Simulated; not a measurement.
# S4Cu6K2, r2SCAN: a self-consistent calculation at fixed positions

Program: an electronic-structure code (development build), plane waves with its own PAW datasets. The cell is a known structure type with other elements put in, at an estimated volume. It was generated, and needn't be a real material.

## Input

Lengths are in Å, energies in eV and positions fractional. Keys for the starting density, mixing and convergence are left out.

```yaml
crystal:
  lattice:
    - [0.0, 3.91986, 0.0]
    - [7.416485, -1.95993, 0.0]
    - [3.119638, 0.0, -7.370861]
  atoms:
    - { symbol: S, position: [0.19894, 0.39788, 0.31059] }
    - { symbol: S, position: [0.80106, 0.60212, 0.68941] }
    - { symbol: S, position: [0.52087, 0.04174, 0.76281] }
    - { symbol: S, position: [0.47913, 0.95826, 0.23719] }
    - { symbol: Cu, position: [0.06264, 0.12528, 0.59342] }
    - { symbol: Cu, position: [0.93736, 0.87472, 0.40658] }
    - { symbol: Cu, position: [0.30921, 0.61842, 0.4488] }
    - { symbol: Cu, position: [0.69079, 0.38158, 0.5512] }
    - { symbol: Cu, position: [0.41036, 0.82072, 0.6273] }
    - { symbol: Cu, position: [0.58964, 0.17928, 0.3727] }
    - { symbol: K, position: [0.13487, 0.26974, 0.955] }
    - { symbol: K, position: [0.86513, 0.73026, 0.045] }
kpoints:
  mp_grid: { grid: [5, 3, 3], shift: [0.5, 0.5, 0.5] }
magnetization:
  spin_polarized: false
scf:
  occupations: { method: fermi_dirac }
  lower_state_search: "off"
hamiltonian:
  pseudopotentials: { kind: paw }
  xc: r2scan
basis:
  ecutwfc: 500
```

## Result

- Free energy: -46502.3681 eV per cell, -3875.1973 eV per atom (its zero depends on the PAW datasets)
- Energy extrapolated to zero smearing: -46502.3677 eV per cell
- Valence electrons: 156
- k-points at the start of the run: 23
- Spin: not polarised

Electrons near each atom are the smooth valence density's integral over a sphere (radii in Å: S 1.32, Cu 1.40, K 1.40). The spheres may overlap, only waves up to 11 Å⁻¹ are summed, and the values aren't ionic charges.

| Atom | Electrons |
|---|---|
| S 1 | 5.42 |
| S 2 | 5.42 |
| S 3 | 5.46 |
| S 4 | 5.46 |
| Cu 5 | 18.77 |
| Cu 6 | 18.77 |
| Cu 7 | 18.69 |
| Cu 8 | 18.69 |
| Cu 9 | 18.70 |
| Cu 10 | 18.70 |
| K 11 | 7.88 |
| K 12 | 7.88 |

Long-wave Fourier components of the smooth valence density, as its integral over the cell times exp(-iG·r), in electrons:

| h k l | d, Å | Re | Im |
|---|---|---|---|
| 0 0 1 | 7.371 | -77.3 | 0.00 |
| 0 1 0 | 6.830 | 14.2 | 0.00 |
| 0 1 1 | 6.407 | -4.94 | 0.00 |
| 0 1 -1 | 4.251 | -4.49 | 0.00 |
| 0 1 2 | 3.950 | -9.71 | 0.00 |
| 1 0 0 | 3.768 | -6.05 | 0.00 |
| 1 -1 0 | 3.768 | -6.05 | 0.00 |
| 0 2 1 | 3.696 | -0.88 | 0.00 |
| 0 0 2 | 3.685 | 34.3 | 0.00 |
| 1 0 1 | 3.511 | 16.1 | 0.00 |
| 1 -1 -1 | 3.511 | 16.1 | 0.00 |
| 0 2 0 | 3.415 | -20.3 | 0.00 |
| 1 0 -1 | 3.218 | 5.28 | 0.00 |
| 1 -1 1 | 3.218 | 5.28 | 0.00 |

This state isn't known to be the ground state.
